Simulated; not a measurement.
# BiCsBr3, r2SCAN: a self-consistent calculation at fixed positions

Program: an electronic-structure code (development build), plane waves with its own PAW datasets. The cell is a known structure type with other elements put in, at an estimated volume. It was generated, and needn't be a real material.

## Input

Lengths are in Å, energies in eV and positions fractional. Keys for the starting density, mixing and convergence are left out.

```yaml
crystal:
  lattice:
    - [5.595799, 0.0, 0.0]
    - [0.0, 5.595799, 0.0]
    - [0.0, 0.0, 5.595799]
  atoms:
    - { symbol: Bi, position: [0.5, 0.5, 0.5] }
    - { symbol: Cs, position: [0.0, 0.0, 0.0] }
    - { symbol: Br, position: [0.0, 0.5, 0.5] }
    - { symbol: Br, position: [0.5, 0.0, 0.5] }
    - { symbol: Br, position: [0.5, 0.5, 0.0] }
kpoints:
  mp_grid: { grid: [3, 3, 3], shift: [0.0, 0.0, 0.0] }
magnetization:
  spin_polarized: false
scf:
  occupations: { method: fermi_dirac }
  lower_state_search: "off"
hamiltonian:
  pseudopotentials: { kind: paw }
  xc: r2scan
basis:
  ecutwfc: 500
```

## Result

- Free energy: -26480.3643 eV per cell, -5296.0729 eV per atom (its zero depends on the PAW datasets)
- Energy extrapolated to zero smearing: -26480.3100 eV per cell
- Valence electrons: 45
- k-points at the start of the run: 4
- Spin: not polarised

Electrons near each atom are the smooth valence density's integral over a sphere (radii in Å: Bi 1.40, Cs 1.40, Br 1.40). The spheres may overlap, only waves up to 11 Å⁻¹ are summed, and the values aren't ionic charges.

| Atom | Electrons |
|---|---|
| Bi 1 | 12.81 |
| Cs 2 | 6.67 |
| Br 3 | 6.15 |
| Br 4 | 6.15 |
| Br 5 | 6.15 |

Long-wave Fourier components of the smooth valence density, as its integral over the cell times exp(-iG·r), in electrons:

| h k l | d, Å | Re | Im |
|---|---|---|---|
| 0 0 1 | 5.596 | -11.3 | 0.00 |
| 0 1 0 | 5.596 | -11.3 | 0.00 |
| 1 0 0 | 5.596 | -11.3 | 0.00 |
| 0 1 1 | 3.957 | 10.3 | 0.00 |
| 0 1 -1 | 3.957 | 10.3 | 0.00 |
| 1 0 1 | 3.957 | 10.3 | 0.00 |
| 1 0 -1 | 3.957 | 10.3 | 0.00 |
| 1 1 0 | 3.957 | 10.3 | 0.00 |
| 1 -1 0 | 3.957 | 10.3 | 0.00 |
| 1 1 1 | 3.231 | 4.77 | 0.00 |
| 1 1 -1 | 3.231 | 4.77 | 0.00 |
| 1 -1 1 | 3.231 | 4.77 | 0.00 |
| 1 -1 -1 | 3.231 | 4.77 | 0.00 |
| 0 0 2 | 2.798 | 17.3 | 0.00 |

This state isn't known to be the ground state.
